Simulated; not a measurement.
# F6Si2, a composed functional: a self-consistent calculation at fixed positions

Program: an electronic-structure code (development build), plane waves with its own PAW datasets. The cell is a known structure type with other elements put in, at an estimated volume. It was generated, and needn't be a real material.

## Input

Lengths are in Å, energies in eV and positions fractional. Keys for the starting density, mixing and convergence are left out.

```yaml
crystal:
  lattice:
    - [0.0, 5.427956, 0.0]
    - [4.730358, -2.713978, 0.0]
    - [-1.473609, 2.713978, -4.533915]
  atoms:
    - { symbol: F, position: [0.7369, 0.0, 0.0] }
    - { symbol: F, position: [0.2631, 0.0, 0.0] }
    - { symbol: F, position: [0.30765, 0.1744, 0.5591] }
    - { symbol: F, position: [0.69235, 0.8256, 0.4409] }
    - { symbol: F, position: [0.17873, 0.55276, 0.1953] }
    - { symbol: F, position: [0.82127, 0.44724, 0.8047] }
    - { symbol: Si, position: [0.34131, 0.91264, 0.23002] }
    - { symbol: Si, position: [0.65869, 0.08736, 0.76998] }
kpoints:
  mp_grid: { grid: [4, 4, 4], shift: [0.0, 0.0, 0.5] }
magnetization:
  spin_polarized: false
scf:
  occupations: { method: fermi_dirac }
  lower_state_search: "off"
hamiltonian:
  pseudopotentials: { kind: paw }
  xc: { exchange: r2scan, correlation: pbe }
basis:
  ecutwfc: 500
```

## Result

- Free energy: -6136.0840 eV per cell, -767.0105 eV per atom (its zero depends on the PAW datasets)
- Energy extrapolated to zero smearing: -6136.0788 eV per cell
- Valence electrons: 50
- k-points at the start of the run: 20
- Spin: not polarised

Electrons near each atom are the smooth valence density's integral over a sphere (radii in Å: F 0.96, Si 1.40). The spheres may overlap, only waves up to 11 Å⁻¹ are summed, and the values aren't ionic charges.

| Atom | Electrons |
|---|---|
| F 1 | 6.80 |
| F 2 | 6.80 |
| F 3 | 6.78 |
| F 4 | 6.78 |
| F 5 | 6.78 |
| F 6 | 6.78 |
| Si 7 | 5.54 |
| Si 8 | 5.54 |

Long-wave Fourier components of the smooth valence density, as its integral over the cell times exp(-iG·r), in electrons:

| h k l | d, Å | Re | Im |
|---|---|---|---|
| 0 0 1 | 4.534 | 5.51 | 0.00 |
| 0 1 0 | 4.499 | 9.49 | 0.00 |
| 1 0 0 | 4.433 | -2.07 | 0.00 |
| 1 -1 1 | 4.433 | -2.07 | 0.00 |
| 1 0 1 | 3.892 | -4.18 | 0.00 |
| 1 -1 0 | 3.892 | -4.18 | 0.00 |
| 0 1 -1 | 3.842 | -5.82 | 0.00 |
| 0 1 1 | 2.791 | 10.1 | 0.00 |
| 1 0 -1 | 2.742 | 10.4 | 0.00 |
| 1 -1 2 | 2.742 | 10.4 | 0.00 |
| 1 1 0 | 2.726 | -12.4 | 0.00 |
| 1 -2 1 | 2.726 | -12.4 | 0.00 |
| 2 -1 1 | 2.714 | 11.9 | 0.00 |
| 1 0 2 | 2.367 | -17.5 | 0.00 |

This state isn't known to be the ground state.
